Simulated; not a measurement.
# Au3Pr3In3, PBE: a self-consistent calculation at fixed positions

Program: an electronic-structure code (development build), plane waves with its own PAW datasets. The cell is strained, with displaced atoms. It was generated, and needn't be a real material.

## Input

Lengths are in Å, energies in eV and positions fractional. Keys for the starting density, mixing and convergence are left out.

```yaml
crystal:
  lattice:
    - [7.864631, 0.004439, -0.00121]
    - [-3.928472, 6.805093, 0.013684]
    - [-0.000659, 0.008228, 4.280952]
  atoms:
    - { symbol: Au, position: [0.312491, 0.672303, 0.952031] }
    - { symbol: Au, position: [0.643046, 0.323018, 0.042707] }
    - { symbol: Au, position: [0.062986, 0.056489, 0.583149] }
    - { symbol: Pr, position: [0.624183, 0.987361, 0.497599] }
    - { symbol: Pr, position: [0.400934, 0.394577, 0.454809] }
    - { symbol: Pr, position: [0.969958, 0.594404, 0.4506] }
    - { symbol: In, position: [0.210454, 0.971766, 0.013961] }
    - { symbol: In, position: [0.788536, 0.736481, 0.931038] }
    - { symbol: In, position: [0.105208, 0.305623, 0.989552] }
kpoints:
  mp_grid: { grid: [3, 3, 4], shift: [0.5, 0.5, 0.0] }
magnetization:
  spin_polarized: false
scf:
  occupations: { method: fermi_dirac }
  lower_state_search: "off"
hamiltonian:
  pseudopotentials: { kind: paw }
  xc: pbe
basis:
  ecutwfc: 420
```

## Result

- Free energy: -77046.2647 eV per cell, -8560.6961 eV per atom (its zero depends on the PAW datasets)
- Energy extrapolated to zero smearing: -77045.5253 eV per cell
- Valence electrons: 135
- k-points at the start of the run: 19
- Spin: not polarised

Electrons near each atom are the smooth valence density's integral over a sphere (radii in Å: Au 1.40, Pr 1.40, In 1.40). The spheres may overlap, only waves up to 11 Å⁻¹ are summed, and the values aren't ionic charges.

| Atom | Electrons |
|---|---|
| Au 1 | 17.93 |
| Au 2 | 17.88 |
| Au 3 | 18.17 |
| Pr 4 | 10.32 |
| Pr 5 | 10.54 |
| Pr 6 | 10.43 |
| In 7 | 11.68 |
| In 8 | 11.59 |
| In 9 | 11.78 |

Long-wave Fourier components of the smooth valence density, as its integral over the cell times exp(-iG·r), in electrons:

| h k l | d, Å | Re | Im |
|---|---|---|---|
| 1 0 0 | 6.813 | 7.43 | -12.8 |
| 0 1 0 | 6.807 | 0.10 | -3.25 |
| 1 -1 0 | 6.807 | 10.3 | -7.11 |
| 0 0 1 | 4.281 | 19.8 | 6.69 |
| 1 1 0 | 3.933 | 14.5 | -1.90 |
| 2 -1 0 | 3.932 | 32.9 | -6.64 |
| 1 -2 0 | 3.929 | 18.8 | 8.11 |
| 0 1 1 | 3.630 | -21.5 | 13.0 |
| 1 0 1 | 3.627 | -4.55 | 2.08 |
| 1 -1 -1 | 3.627 | -4.37 | -13.6 |
| 1 0 -1 | 3.622 | -13.5 | -13.2 |
| 1 -1 1 | 3.620 | -19.9 | 4.34 |
| 0 1 -1 | 3.618 | -6.56 | -3.11 |
| 2 0 0 | 3.407 | -7.57 | -18.8 |

This state isn't known to be the ground state.
